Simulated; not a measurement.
# WCl6, r2SCAN: a self-consistent calculation at fixed positions

Program: an electronic-structure code (development build), plane waves with its own PAW datasets. The cell matches entry 1537510 of the Crystallography Open Database, at 1.038 times its volume per atom.

## Input

Lengths are in Å, energies in eV and positions fractional. Keys for the starting density, mixing and convergence are left out.

```yaml
crystal:
  lattice:
    - [3.082506, 5.339055, 0.0]
    - [-3.082506, 5.339055, 0.0]
    - [-3.082506, 1.779681, 5.630333]
  atoms:
    - { symbol: W, position: [0.0, 0.0, 0.0] }
    - { symbol: Cl, position: [0.375, 0.84, 0.24] }
    - { symbol: Cl, position: [0.785, 0.135, 0.24] }
    - { symbol: Cl, position: [0.08, 0.545, 0.24] }
    - { symbol: Cl, position: [0.625, 0.16, 0.76] }
    - { symbol: Cl, position: [0.215, 0.865, 0.76] }
    - { symbol: Cl, position: [0.92, 0.455, 0.76] }
kpoints:
  mp_grid: { grid: [4, 4, 3], shift: [0.0, 0.0, 0.0] }
magnetization:
  spin_polarized: false
scf:
  occupations: { method: fermi_dirac }
  lower_state_search: "off"
hamiltonian:
  pseudopotentials: { kind: paw }
  xc: r2scan
basis:
  ecutwfc: 500
```

## Result

- Free energy: -16905.6860 eV per cell, -2415.0980 eV per atom (its zero depends on the PAW datasets)
- Energy extrapolated to zero smearing: -16905.6859 eV per cell
- Valence electrons: 56
- k-points at the start of the run: 26
- Spin: not polarised

Electrons near each atom are the smooth valence density's integral over a sphere (radii in Å: W 1.40, Cl 1.28). The spheres may overlap, only waves up to 11 Å⁻¹ are summed, and the values aren't ionic charges.

| Atom | Electrons |
|---|---|
| W 1 | 12.65 |
| Cl 2 | 6.26 |
| Cl 3 | 6.26 |
| Cl 4 | 6.26 |
| Cl 5 | 6.26 |
| Cl 6 | 6.26 |
| Cl 7 | 6.26 |

Long-wave Fourier components of the smooth valence density, as its integral over the cell times exp(-iG·r), in electrons:

| h k l | d, Å | Re | Im |
|---|---|---|---|
| 0 0 1 | 5.630 | 13.3 | 0.00 |
| 0 1 1 | 5.091 | 14.9 | 0.00 |
| 1 0 0 | 5.091 | 14.9 | 0.00 |
| 1 1 0 | 5.091 | 14.9 | 0.00 |
| 0 1 0 | 4.513 | 12.4 | 0.00 |
| 1 0 -1 | 4.513 | 12.4 | 0.00 |
| 1 1 1 | 4.513 | 12.4 | 0.00 |
| 1 0 1 | 3.312 | 6.29 | 0.00 |
| 0 1 2 | 3.312 | 6.29 | 0.00 |
| 1 1 -1 | 3.312 | 6.29 | 0.00 |
| 1 -1 -1 | 3.083 | -2.72 | 0.00 |
| 1 2 1 | 3.083 | -2.72 | 0.00 |
| 2 1 0 | 3.083 | -2.72 | 0.00 |
| 0 1 -1 | 2.855 | 4.30 | 0.00 |

This state isn't known to be the ground state.
